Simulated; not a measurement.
# Pr2Lu2Se6, PBE: a self-consistent calculation at fixed positions

Program: an electronic-structure code (development build), plane waves with its own PAW datasets. The cell is strained, with displaced atoms. It was generated, and needn't be a real material.

## Input

Lengths are in Å, energies in eV and positions fractional. Keys for the starting density, mixing and convergence are left out.

```yaml
crystal:
  lattice:
    - [3.955044, 0.07469, -0.093289]
    - [1.856346, -6.283012, 0.034352]
    - [0.229776, 0.122966, -9.429684]
  atoms:
    - { symbol: Pr, position: [0.680143, 0.521073, 0.748798] }
    - { symbol: Pr, position: [0.288148, 0.474325, 0.233327] }
    - { symbol: Lu, position: [0.965648, 0.991444, 0.00592] }
    - { symbol: Lu, position: [0.928589, 0.029104, 0.497243] }
    - { symbol: Se, position: [0.299673, 0.301576, 0.946569] }
    - { symbol: Se, position: [0.605413, 0.744817, 0.432682] }
    - { symbol: Se, position: [0.634697, 0.701438, 0.074105] }
    - { symbol: Se, position: [0.371399, 0.271056, 0.552304] }
    - { symbol: Se, position: [0.033568, 0.796157, 0.738883] }
    - { symbol: Se, position: [0.924607, 0.184623, 0.243025] }
kpoints:
  mp_grid: { grid: [5, 3, 2], shift: [0.0, 0.0, 0.5] }
magnetization:
  spin_polarized: true
scf:
  occupations: { method: fermi_dirac, width: 0.0234 }
hamiltonian:
  pseudopotentials: { kind: paw }
  xc: pbe
basis:
  ecutwfc: 420
```

## Result

- Free energy: -76164.0616 eV per cell, -7616.4062 eV per atom (its zero depends on the PAW datasets)
- Energy extrapolated to zero smearing: -76164.0594 eV per cell
- Valence electrons: 172
- k-points at the start of the run: 15
- Spin: collinear
- Total spin moment of the cell: about 4.0 μB

Electrons near each atom are the smooth valence density's integral over a sphere (radii in Å: Pr 1.40, Lu 1.40, Se 1.40). The spheres may overlap, only waves up to 11 Å⁻¹ are summed, and the values aren't ionic charges. The spin moments are the program's own, from other spheres that don't overlap.

| Atom | Electrons | Spin moment, μB |
|---|---|---|
| Pr 1 | 10.56 | 1.94 |
| Pr 2 | 10.57 | 1.93 |
| Lu 3 | 22.96 | 0.01 |
| Lu 4 | 23.20 | 0.00 |
| Se 5 | 15.18 | -0.03 |
| Se 6 | 15.14 | -0.03 |
| Se 7 | 15.22 | -0.03 |
| Se 8 | 15.32 | -0.02 |
| Se 9 | 15.35 | -0.03 |
| Se 10 | 15.43 | -0.02 |

Long-wave Fourier components of the smooth valence density, as its integral over the cell times exp(-iG·r), in electrons:

| h k l | d, Å | Re | Im |
|---|---|---|---|
| 0 0 1 | 9.419 | 0.36 | -4.44 |
| 0 1 0 | 6.316 | 22.6 | -2.33 |
| 0 1 -1 | 5.306 | 1.98 | 5.99 |
| 0 1 1 | 5.187 | -14.8 | 0.29 |
| 0 0 2 | 4.710 | 35.7 | -6.44 |
| 0 1 -2 | 3.821 | 36.8 | -7.65 |
| 1 0 0 | 3.810 | 23.9 | 11.3 |
| 0 1 2 | 3.732 | 37.5 | -5.23 |
| 1 1 0 | 3.730 | 23.8 | 9.91 |
| 1 0 1 | 3.599 | 16.0 | -3.48 |
| 1 1 1 | 3.514 | -19.7 | -5.71 |
| 1 0 -1 | 3.469 | -2.43 | -8.03 |
| 1 1 -1 | 3.425 | 17.5 | 0.23 |
| 0 2 0 | 3.158 | -12.0 | -3.67 |

This state isn't known to be the ground state. An open f shell has many self-consistent states, and a run often ends in a higher one.
